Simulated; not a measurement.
# Mg2F2Cl2H2, r2SCAN: a self-consistent calculation at fixed positions

Program: an electronic-structure code (development build), plane waves with its own PAW datasets. The cell is a known structure type with other elements put in, at an estimated volume. It was generated, and needn't be a real material.

## Input

Lengths are in Å, energies in eV and positions fractional. Keys for the starting density, mixing and convergence are left out.

```yaml
crystal:
  lattice:
    - [3.589339, 0.0, 0.0]
    - [-1.794669, 3.108459, 0.0]
    - [0.0, 0.0, 10.019846]
  atoms:
    - { symbol: Mg, position: [0.3333, 0.6667, 0.00791] }
    - { symbol: Mg, position: [0.6666, 0.3333, 0.50791] }
    - { symbol: F, position: [0.0, 0.0, 0.0892] }
    - { symbol: F, position: [0.0, 0.0, 0.5892] }
    - { symbol: Cl, position: [0.3333, 0.6667, 0.3433] }
    - { symbol: Cl, position: [0.6666, 0.3333, 0.8433] }
    - { symbol: H, position: [0.0, 0.0, 0.18] }
    - { symbol: H, position: [0.0, 0.0, 0.68] }
kpoints:
  mp_grid: { grid: [6, 6, 2], shift: [0.0, 0.0, 0.5] }
magnetization:
  spin_polarized: false
scf:
  occupations: { method: methfessel_paxton, width: 0.0996 }
  lower_state_search: "off"
hamiltonian:
  pseudopotentials: { kind: paw }
  xc: r2scan
basis:
  ecutwfc: 500
```

## Result

- Free energy: -7673.4760 eV per cell, -959.1845 eV per atom (its zero depends on the PAW datasets)
- Energy extrapolated to zero smearing: -7673.4744 eV per cell
- Valence electrons: 50
- k-points at the start of the run: 21
- Spin: not polarised

Electrons near each atom are the smooth valence density's integral over a sphere (radii in Å: Mg 1.40, F 0.96, Cl 1.28, H 0.66). The spheres may overlap, only waves up to 11 Å⁻¹ are summed, and the values aren't ionic charges.

| Atom | Electrons |
|---|---|
| Mg 1 | 8.92 |
| Mg 2 | 8.92 |
| F 3 | 6.91 |
| F 4 | 6.91 |
| Cl 5 | 6.28 |
| Cl 6 | 6.28 |
| H 7 | 1.19 |
| H 8 | 1.19 |

Long-wave Fourier components of the smooth valence density, as its integral over the cell times exp(-iG·r), in electrons:

| h k l | d, Å | Re | Im |
|---|---|---|---|
| 0 0 2 | 5.010 | 17.1 | -4.18 |
| 0 1 0 | 3.108 | 0.96 | 0.00 |
| 1 0 0 | 3.108 | 0.95 | 0.00 |
| 1 -1 0 | 3.108 | 0.95 | 0.00 |
| 0 1 1 | 2.969 | 5.60 | 8.73 |
| 0 1 -1 | 2.969 | -5.60 | 8.73 |
| 1 0 1 | 2.969 | -5.60 | -8.73 |
| 1 0 -1 | 2.969 | 5.60 | -8.73 |
| 1 -1 1 | 2.969 | 5.60 | 8.73 |
| 1 -1 -1 | 2.969 | -5.60 | 8.73 |
| 0 1 2 | 2.641 | -1.69 | -11.6 |
| 0 1 -2 | 2.641 | -1.69 | 11.6 |
| 1 0 2 | 2.641 | -1.69 | -11.7 |
| 1 0 -2 | 2.641 | -1.69 | 11.6 |

This state isn't known to be the ground state.
